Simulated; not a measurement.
# TaCuN2, r2SCAN0: a self-consistent calculation at fixed positions

Program: an electronic-structure code (development build), plane waves with its own PAW datasets. The cell matches entry 4030363 of the Crystallography Open Database, at 0.979 times its volume per atom.

## Input

Lengths are in Å, energies in eV and positions fractional. Keys for the starting density, mixing and convergence are left out.

```yaml
crystal:
  lattice:
    - [1.55679961, 0.89882342, 5.7711495]
    - [-1.55679961, 0.89882342, 5.7711495]
    - [0.0, -1.79763691, 5.7711495]
  atoms:
    - { symbol: Ta, position: [0.5, 0.5, 0.5] }
    - { symbol: Cu, position: [0.0, 0.0, 0.0], spin: 1.0 }
    - { symbol: "N", position: [0.119, 0.119, 0.119] }
    - { symbol: "N", position: [0.881, 0.881, 0.881] }
kpoints:
  mp_grid: { grid: [4, 4, 4], shift: [0, 0, 0] }
magnetization:
  spin_polarized: true
scf:
  occupations: { method: fermi_dirac, width: 0.0246 }
hamiltonian:
  pseudopotentials: { kind: paw }
  xc: r2scan0
basis:
  ecutwfc: 500
```

## Result

The hybrid ran on the mesh above. Its free energy and density were then corrected to a 7×7×7 mesh, by adding the change that an r2SCAN run showed between the two meshes.

- Free energy: -17339.4285 eV per cell, -4334.8571 eV per atom (its zero depends on the PAW datasets)
- Valence electrons: 42
- k-points at the start of the run: 13
- Spin: collinear, with every site's spin moment under 0.01 μB

Electrons near each atom are the smooth valence density's integral over a sphere (radii in Å: Ta 1.40, Cu 1.40, N 1.02). The spheres may overlap, only waves up to 11 Å⁻¹ are summed, and the values aren't ionic charges.

| Atom | Electrons |
|---|---|
| Ta 1 | 12.26 |
| Cu 2 | 18.46 |
| N 3 | 5.31 |
| N 4 | 5.31 |

Long-wave Fourier components of the smooth valence density, as its integral over the cell times exp(-iG·r), in electrons:

| h k l | d, Å | Re | Im |
|---|---|---|---|
| 1 1 1 | 5.771 | 1.36 | 0.00 |
| 2 2 2 | 2.886 | 19.0 | 0.00 |
| 0 0 1 | 2.664 | 13.0 | 0.00 |
| 1 0 0 | 2.664 | 13.0 | 0.00 |
| 0 1 0 | 2.664 | 13.0 | 0.00 |
| 1 0 1 | 2.575 | 19.3 | 0.00 |
| 1 1 0 | 2.575 | 19.3 | 0.00 |
| 0 1 1 | 2.575 | 19.3 | 0.00 |
| 1 1 2 | 2.289 | 11.9 | 0.00 |
| 2 1 1 | 2.289 | 11.9 | 0.00 |
| 1 2 1 | 2.289 | 11.9 | 0.00 |
| 2 1 2 | 2.127 | 4.15 | 0.00 |
| 2 2 1 | 2.127 | 4.15 | 0.00 |
| 1 2 2 | 2.127 | 4.15 | 0.00 |

This state isn't known to be the ground state.
